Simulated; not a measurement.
# Sc2Fe4, r2SCAN +U: a self-consistent calculation at fixed positions

Program: an electronic-structure code (development build), plane waves with its own PAW datasets. The cell is strained, with displaced atoms. It was generated, and needn't be a real material.

## Input

Lengths are in Å, energies in eV and positions fractional. Keys for the starting density, mixing and convergence are left out.

```yaml
crystal:
  lattice:
    - [0.087532, 3.663917, 3.512767]
    - [3.610689, 0.14205, 3.458249]
    - [3.747022, 3.745732, 0.005716]
  atoms:
    - { symbol: Sc, position: [0.984565, 0.050461, 0.952356] }
    - { symbol: Sc, position: [0.28765, 0.207101, 0.211889] }
    - { symbol: Fe, position: [0.633795, 0.601459, 0.628267] }
    - { symbol: Fe, position: [0.085489, 0.594696, 0.629375] }
    - { symbol: Fe, position: [0.652658, 0.5769, 0.101166] }
    - { symbol: Fe, position: [0.571326, 0.117753, 0.723782] }
kpoints:
  mp_grid: { grid: [5, 5, 4], shift: [0.0, 0.0, 0.5] }
magnetization:
  spin_polarized: false
scf:
  occupations: { method: fermi_dirac, width: 0.0354 }
  lower_state_search: "off"
hamiltonian:
  pseudopotentials: { kind: paw }
  xc: r2scan
  hubbard:
    projectors: atomic
    sites: [{ species: Fe, l: d, u: 5.06, j: 0.84 }]
basis:
  ecutwfc: 500
```

## Result

- Free energy: -22206.0064 eV per cell, -3701.0011 eV per atom (its zero depends on the PAW datasets)
- Energy extrapolated to zero smearing: -22205.9979 eV per cell
- Valence electrons: 86
- k-points at the start of the run: 50
- Spin: not polarised

Electrons near each atom are the smooth valence density's integral over a sphere (radii in Å: Sc 1.40, Fe 1.40). The spheres may overlap, only waves up to 11 Å⁻¹ are summed, and the values aren't ionic charges.

| Atom | Electrons |
|---|---|
| Sc 1 | 9.74 |
| Sc 2 | 9.64 |
| Fe 3 | 15.85 |
| Fe 4 | 15.89 |
| Fe 5 | 15.85 |
| Fe 6 | 16.03 |

Eigenvalues of the Hubbard occupation matrices (for one spin):

- Fe 3 3d: 0.31 0.51 0.91 0.93 0.94
- Fe 4 3d: 0.35 0.51 0.90 0.91 0.94
- Fe 5 3d: 0.41 0.54 0.86 0.91 0.92
- Fe 6 3d: 0.46 0.64 0.81 0.90 0.91

Long-wave Fourier components of the smooth valence density, as the integral over the cell of the density times exp(-iG·r), in electrons:

| h k l | d, Å | Re | Im |
|---|---|---|---|
| 1 1 1 | 4.221 | -8.32 | -12.7 |
| 0 0 1 | 4.212 | -0.22 | 19.3 |
| 1 0 0 | 4.094 | -11.1 | 12.9 |
| 0 1 0 | 4.010 | -13.9 | 2.42 |
| 0 1 1 | 3.630 | 6.02 | -6.78 |
| 1 0 1 | 3.628 | -7.60 | 3.04 |
| 1 1 0 | 3.482 | -7.41 | -3.68 |
| 1 1 2 | 2.649 | 6.55 | -4.20 |
| 2 1 1 | 2.535 | 12.7 | -3.26 |
| 1 0 -1 | 2.531 | 6.58 | 4.97 |
| 1 2 1 | 2.495 | 6.55 | 12.5 |
| 0 1 -1 | 2.490 | 11.4 | -6.79 |
| 1 -1 0 | 2.490 | 8.48 | -10.7 |
| 2 1 2 | 2.225 | 26.7 | -6.09 |

This state isn't known to be the ground state. Spin polarisation was switched off, and a magnetic state may lie much lower.
